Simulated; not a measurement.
# Sn2Na2NI, r2SCAN: a self-consistent calculation at fixed positions

Program: an electronic-structure code (development build), plane waves with its own PAW datasets. The cell is a crystal's, with a point defect. It was generated, and needn't be a real material.

## Input

Lengths are in Å, energies in eV and positions fractional. Keys for the starting density, mixing and convergence are left out.

```yaml
crystal:
  lattice:
    - [1.812989, 3.112316, -0.017667]
    - [-1.788249, 3.098032, 0.001178]
    - [-0.061629, -0.031132, 11.788753]
  atoms:
    - { symbol: Sn, position: [0.047532, 0.934385, 0.026566] }
    - { symbol: Sn, position: [0.924841, 0.024532, 0.497906] }
    - { symbol: Na, position: [0.313352, 0.303969, 0.255491] }
    - { symbol: Na, position: [0.656583, 0.697539, 0.73742] }
    - { symbol: "N", position: [0.670836, 0.726564, 0.099518] }
    - { symbol: I, position: [0.315771, 0.317281, 0.623664] }
kpoints:
  mp_grid: { grid: [6, 6, 2], shift: [0.0, 0.0, 0.5] }
magnetization:
  spin_polarized: false
scf:
  occupations: { method: fermi_dirac, width: 0.1071 }
  lower_state_search: "off"
hamiltonian:
  pseudopotentials: { kind: paw }
  xc: r2scan
basis:
  ecutwfc: 500
```

## Result

- Free energy: -22960.7744 eV per cell, -3826.7957 eV per atom (its zero depends on the PAW datasets)
- Energy extrapolated to zero smearing: -22960.7429 eV per cell
- Valence electrons: 68
- k-points at the start of the run: 36
- Spin: not polarised

Electrons near each atom are the smooth valence density's integral over a sphere (radii in Å: Sn 1.40, Na 1.40, N 1.02, I 1.40). The spheres may overlap, only waves up to 11 Å⁻¹ are summed, and the values aren't ionic charges.

| Atom | Electrons |
|---|---|
| Sn 1 | 12.32 |
| Sn 2 | 12.67 |
| Na 3 | 8.23 |
| Na 4 | 8.88 |
| N 5 | 4.79 |
| I 6 | 15.73 |

Long-wave Fourier components of the smooth valence density, as its integral over the cell times exp(-iG·r), in electrons:

| h k l | d, Å | Re | Im |
|---|---|---|---|
| 0 0 1 | 11.788 | -8.80 | 6.12 |
| 0 0 2 | 5.894 | 8.77 | -23.0 |
| 0 0 3 | 3.929 | 8.37 | 0.05 |
| 1 0 0 | 3.126 | 3.26 | -5.55 |
| 1 1 0 | 3.105 | -2.69 | 8.20 |
| 0 1 0 | 3.104 | 6.79 | -3.80 |
| 1 0 -1 | 3.030 | 5.96 | 7.08 |
| 1 0 1 | 3.013 | -1.18 | -1.47 |
| 0 1 1 | 3.007 | -1.29 | 9.73 |
| 1 1 -1 | 3.006 | -0.04 | -4.91 |
| 1 1 1 | 2.999 | 6.66 | -12.0 |
| 0 1 -1 | 2.998 | 5.63 | 17.3 |
| 0 0 4 | 2.947 | 14.2 | -5.25 |
| 1 0 -2 | 2.775 | 24.6 | -0.79 |

This state isn't known to be the ground state.
